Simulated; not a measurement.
# BaEr2CoS5, a composed functional: a self-consistent calculation at fixed positions

Program: an electronic-structure code (development build), plane waves with its own PAW datasets. The cell is a known structure type with other elements put in, at an estimated volume. It was generated, and needn't be a real material.

## Input

Lengths are in Å, energies in eV and positions fractional. Keys for the starting density, mixing and convergence are left out.

```yaml
crystal:
  lattice:
    - [0.0, 6.634159, 0.0]
    - [4.293232, 0.0, 0.0]
    - [2.146616, 3.31708, -6.565748]
  atoms:
    - { symbol: Ba, position: [0.0, 0.0, 0.0] }
    - { symbol: Er, position: [0.7038, 0.2038, 0.5924] }
    - { symbol: Er, position: [0.2962, 0.7962, 0.4076] }
    - { symbol: Co, position: [0.5, 0.5, 0.0] }
    - { symbol: S, position: [0.5, 0.0, 0.0] }
    - { symbol: S, position: [0.107, 0.348, 0.304] }
    - { symbol: S, position: [0.589, 0.348, 0.304] }
    - { symbol: S, position: [0.893, 0.652, 0.696] }
    - { symbol: S, position: [0.411, 0.652, 0.696] }
kpoints:
  mp_grid: { grid: [3, 5, 3], shift: [0.0, 0.0, 0.5] }
magnetization:
  spin_polarized: false
scf:
  occupations: { method: fermi_dirac }
  lower_state_search: "off"
hamiltonian:
  pseudopotentials: { kind: paw }
  xc: { exchange: { rpw86: 0.79, rpbe: 0.21 }, correlation: lda }
basis:
  ecutwfc: 420
```

## Result

- Free energy: -40344.8994 eV per cell, -4482.7666 eV per atom (its zero depends on the PAW datasets)
- Energy extrapolated to zero smearing: -40344.3548 eV per cell
- Valence electrons: 101
- k-points at the start of the run: 16
- Spin: not polarised

Electrons near each atom are the smooth valence density's integral over a sphere (radii in Å: Ba 1.40, Er 1.40, Co 1.39, S 1.32). The spheres may overlap, only waves up to 11 Å⁻¹ are summed, and the values aren't ionic charges.

| Atom | Electrons |
|---|---|
| Ba 1 | 7.33 |
| Er 2 | 20.13 |
| Er 3 | 20.13 |
| Co 4 | 16.81 |
| S 5 | 5.74 |
| S 6 | 5.51 |
| S 7 | 5.51 |
| S 8 | 5.51 |
| S 9 | 5.51 |

Long-wave Fourier components of the smooth valence density, as its integral over the cell times exp(-iG·r), in electrons:

| h k l | d, Å | Re | Im |
|---|---|---|---|
| 0 0 1 | 6.566 | -11.3 | 0.00 |
| 1 0 0 | 5.921 | -25.0 | 0.00 |
| 1 0 1 | 5.921 | -25.0 | 0.00 |
| 0 1 0 | 4.081 | -4.42 | 0.00 |
| 0 1 1 | 4.081 | -4.42 | 0.00 |
| 1 0 -1 | 3.654 | 13.0 | 0.00 |
| 1 0 2 | 3.654 | 13.0 | 0.00 |
| 1 -1 0 | 3.604 | -17.0 | 0.00 |
| 1 1 1 | 3.604 | -17.0 | 0.00 |
| 2 0 1 | 3.317 | 38.5 | 0.00 |
| 0 0 2 | 3.283 | 22.7 | 0.00 |
| 1 1 0 | 3.160 | 38.6 | 0.00 |
| 1 1 2 | 3.160 | 38.6 | 0.00 |
| 1 -1 1 | 3.160 | 38.6 | 0.00 |

This state isn't known to be the ground state.
